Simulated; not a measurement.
# Se4Ge8, LDA: a self-consistent calculation at fixed positions

Program: an electronic-structure code (development build), plane waves with its own PAW datasets. The cell is a known structure type with other elements put in, at an estimated volume. It was generated, and needn't be a real material.

## Input

Lengths are in Å, energies in eV and positions fractional. Keys for the starting density, mixing and convergence are left out.

```yaml
crystal:
  lattice:
    - [6.140368, 0.0, 0.0]
    - [0.0, 6.140368, 0.0]
    - [0.0, 0.0, 6.140368]
  atoms:
    - { symbol: Se, position: [0.0, 0.0, 0.0] }
    - { symbol: Se, position: [0.5, 0.0, 0.5] }
    - { symbol: Se, position: [0.5, 0.5, 0.0] }
    - { symbol: Se, position: [0.0, 0.5, 0.5] }
    - { symbol: Ge, position: [0.376, 0.376, 0.376] }
    - { symbol: Ge, position: [0.124, 0.624, 0.876] }
    - { symbol: Ge, position: [0.876, 0.124, 0.624] }
    - { symbol: Ge, position: [0.624, 0.876, 0.124] }
    - { symbol: Ge, position: [0.624, 0.624, 0.624] }
    - { symbol: Ge, position: [0.876, 0.376, 0.124] }
    - { symbol: Ge, position: [0.124, 0.876, 0.376] }
    - { symbol: Ge, position: [0.376, 0.124, 0.876] }
kpoints:
  mp_grid: { grid: [3, 3, 3], shift: [0.0, 0.0, 0.0] }
magnetization:
  spin_polarized: false
scf:
  occupations: { method: fermi_dirac }
  lower_state_search: "off"
hamiltonian:
  pseudopotentials: { kind: paw }
  xc: lda
basis:
  ecutwfc: 420
```

## Result

- Free energy: -55254.2443 eV per cell, -4604.5204 eV per atom (its zero depends on the PAW datasets)
- Energy extrapolated to zero smearing: -55254.1183 eV per cell
- Valence electrons: 176
- k-points at the start of the run: 4
- Spin: not polarised

Electrons near each atom are the smooth valence density's integral over a sphere (radii in Å: Se 1.40, Ge 1.40). The spheres may overlap, only waves up to 11 Å⁻¹ are summed, and the values aren't ionic charges.

| Atom | Electrons |
|---|---|
| Se 1 | 15.23 |
| Se 2 | 15.23 |
| Se 3 | 15.23 |
| Se 4 | 15.23 |
| Ge 5 | 12.89 |
| Ge 6 | 12.89 |
| Ge 7 | 12.89 |
| Ge 8 | 12.89 |
| Ge 9 | 12.89 |
| Ge 10 | 12.89 |
| Ge 11 | 12.89 |
| Ge 12 | 12.89 |

Long-wave Fourier components of the smooth valence density, as its integral over the cell times exp(-iG·r), in electrons:

| h k l | d, Å | Re | Im |
|---|---|---|---|
| 1 1 1 | 3.545 | 17.3 | 0.00 |
| 1 1 -1 | 3.545 | 17.3 | 0.00 |
| 1 -1 1 | 3.545 | 17.3 | 0.00 |
| 1 -1 -1 | 3.545 | 17.3 | 0.00 |
| 0 0 2 | 3.070 | 45.0 | 0.00 |
| 0 2 0 | 3.070 | 45.0 | 0.00 |
| 2 0 0 | 3.070 | 45.0 | 0.00 |
| 0 2 1 | 2.746 | 51.5 | 0.00 |
| 0 2 -1 | 2.746 | -51.5 | 0.00 |
| 1 0 2 | 2.746 | 51.5 | 0.00 |
| 1 0 -2 | 2.746 | -51.5 | 0.00 |
| 2 1 0 | 2.746 | 51.5 | 0.00 |
| 2 -1 0 | 2.746 | -51.5 | 0.00 |
| 1 2 1 | 2.507 | -34.5 | 0.00 |

This state isn't known to be the ground state.
